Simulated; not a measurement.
# Cd3Zr, r2SCAN0: a self-consistent calculation at fixed positions

Program: an electronic-structure code (development build), plane waves with its own PAW datasets. The cell is a known structure type with other elements put in, at an estimated volume. It was generated, and needn't be a real material.

## Input

Lengths are in Å, energies in eV and positions fractional. Keys for the starting density, mixing and convergence are left out.

```yaml
crystal:
  lattice:
    - [4.581906, 0.0, 0.0]
    - [0.0, 4.581906, 0.0]
    - [0.0, 0.0, 4.581906]
  atoms:
    - { symbol: Cd, position: [0.0, 0.5, 0.5] }
    - { symbol: Cd, position: [0.5, 0.0, 0.5] }
    - { symbol: Cd, position: [0.5, 0.5, 0.0] }
    - { symbol: Zr, position: [0.0, 0.0, 0.0] }
kpoints:
  mp_grid: { grid: [2, 2, 2], shift: [0, 0, 0] }
magnetization:
  spin_polarized: false
scf:
  occupations: { method: cold, width: 0.0923 }
hamiltonian:
  pseudopotentials: { kind: paw }
  xc: r2scan0
basis:
  ecutwfc: 500
```

## Result

The hybrid ran on the mesh above. Its free energy and density were then corrected to a 4×4×4 mesh, by adding the change that an r2SCAN run showed between the two meshes.

- Free energy: -28998.2625 eV per cell, -7249.5656 eV per atom (its zero depends on the PAW datasets)
- Valence electrons: 72
- k-points at the start of the run: 4
- Spin: not polarised

Electrons near each atom are the smooth valence density's integral over a sphere (radii in Å: Cd 1.40, Zr 1.40). The spheres may overlap, only waves up to 11 Å⁻¹ are summed, and the values aren't ionic charges.

| Atom | Electrons |
|---|---|
| Cd 1 | 18.73 |
| Cd 2 | 18.73 |
| Cd 3 | 18.73 |
| Zr 4 | 9.60 |

Long-wave Fourier components of the smooth valence density, as the integral over the cell of the density times exp(-iG·r), in electrons:

| h k l | d, Å | Re | Im |
|---|---|---|---|
| 0 0 1 | 4.582 | -8.21 | 0.00 |
| 0 1 0 | 4.582 | -8.21 | 0.00 |
| 1 0 0 | 4.582 | -8.21 | 0.00 |
| 0 1 1 | 3.240 | -8.00 | 0.00 |
| 0 1 -1 | 3.240 | -8.00 | 0.00 |
| 1 0 1 | 3.240 | -8.00 | 0.00 |
| 1 0 -1 | 3.240 | -8.00 | 0.00 |
| 1 1 0 | 3.240 | -8.00 | 0.00 |
| 1 -1 0 | 3.240 | -8.00 | 0.00 |
| 1 1 1 | 2.645 | 41.6 | 0.00 |
| 1 1 -1 | 2.645 | 41.6 | 0.00 |
| 1 -1 1 | 2.645 | 41.6 | 0.00 |
| 1 -1 -1 | 2.645 | 41.6 | 0.00 |
| 0 0 2 | 2.291 | 36.3 | 0.00 |

This state isn't known to be the ground state.
